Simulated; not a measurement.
# Cu2Ga2Te4, r2SCAN: a self-consistent calculation at fixed positions

Program: an electronic-structure code (development build), plane waves with its own PAW datasets. The cell is a known structure type with other elements put in, then strained and with its atoms displaced. It was generated, and needn't be a real material.

## Input

Lengths are in Å, energies in eV and positions fractional. Keys for the starting density, mixing and convergence are left out.

```yaml
crystal:
  lattice:
    - [-0.052605, 5.69804, -0.06969]
    - [5.765357, -0.052605, -0.133617]
    - [2.987221, 2.890962, -5.54068]
  atoms:
    - { symbol: Cu, position: [0.005724, 0.000562, 0.991489] }
    - { symbol: Cu, position: [0.742839, 0.248174, 0.50409] }
    - { symbol: Ga, position: [0.489966, 0.503212, 0.006533] }
    - { symbol: Ga, position: [0.245198, 0.752327, 0.503237] }
    - { symbol: Te, position: [0.380908, 0.397323, 0.748] }
    - { symbol: Te, position: [0.609851, 0.134648, 0.243095] }
    - { symbol: Te, position: [0.876543, 0.858171, 0.756025] }
    - { symbol: Te, position: [0.13751, 0.616651, 0.250452] }
kpoints:
  mp_grid: { grid: [4, 4, 4], shift: [0.0, 0.0, 0.5] }
magnetization:
  spin_polarized: false
scf:
  occupations: { method: fermi_dirac }
  lower_state_search: "off"
hamiltonian:
  pseudopotentials: { kind: paw }
  xc: r2scan
basis:
  ecutwfc: 500
```

## Result

- Free energy: -48822.0839 eV per cell, -6102.7605 eV per atom (its zero depends on the PAW datasets)
- Energy extrapolated to zero smearing: -48822.0838 eV per cell
- Valence electrons: 128
- k-points at the start of the run: 32
- Spin: not polarised

Electrons near each atom are the smooth valence density's integral over a sphere (radii in Å: Cu 1.40, Ga 1.40, Te 1.40). The spheres may overlap, only waves up to 11 Å⁻¹ are summed, and the values aren't ionic charges.

| Atom | Electrons |
|---|---|
| Cu 1 | 18.77 |
| Cu 2 | 18.79 |
| Ga 3 | 12.81 |
| Ga 4 | 12.66 |
| Te 5 | 14.46 |
| Te 6 | 14.47 |
| Te 7 | 14.49 |
| Te 8 | 14.48 |

Long-wave Fourier components of the smooth valence density, as the integral over the cell of the density times exp(-iG·r), in electrons:

| h k l | d, Å | Re | Im |
|---|---|---|---|
| 0 0 1 | 5.433 | 0.85 | 1.14 |
| 0 1 1 | 5.192 | 3.41 | 6.45 |
| 1 0 1 | 5.098 | 4.40 | -3.81 |
| 1 0 0 | 4.993 | 3.79 | 3.36 |
| 0 1 0 | 4.992 | 3.16 | -4.62 |
| 1 -1 0 | 4.090 | 0.08 | -1.10 |
| 1 1 1 | 4.012 | 0.15 | 1.59 |
| 1 1 2 | 3.309 | 49.1 | -40.1 |
| 1 -1 -1 | 3.292 | 49.3 | -39.1 |
| 1 -1 1 | 3.243 | 48.8 | 40.8 |
| 1 1 0 | 3.151 | 49.2 | 39.8 |
| 0 1 2 | 3.134 | 6.63 | -4.04 |
| 1 0 2 | 3.092 | 6.81 | 9.26 |
| 1 0 -1 | 3.022 | 7.50 | -8.19 |

This state isn't known to be the ground state.
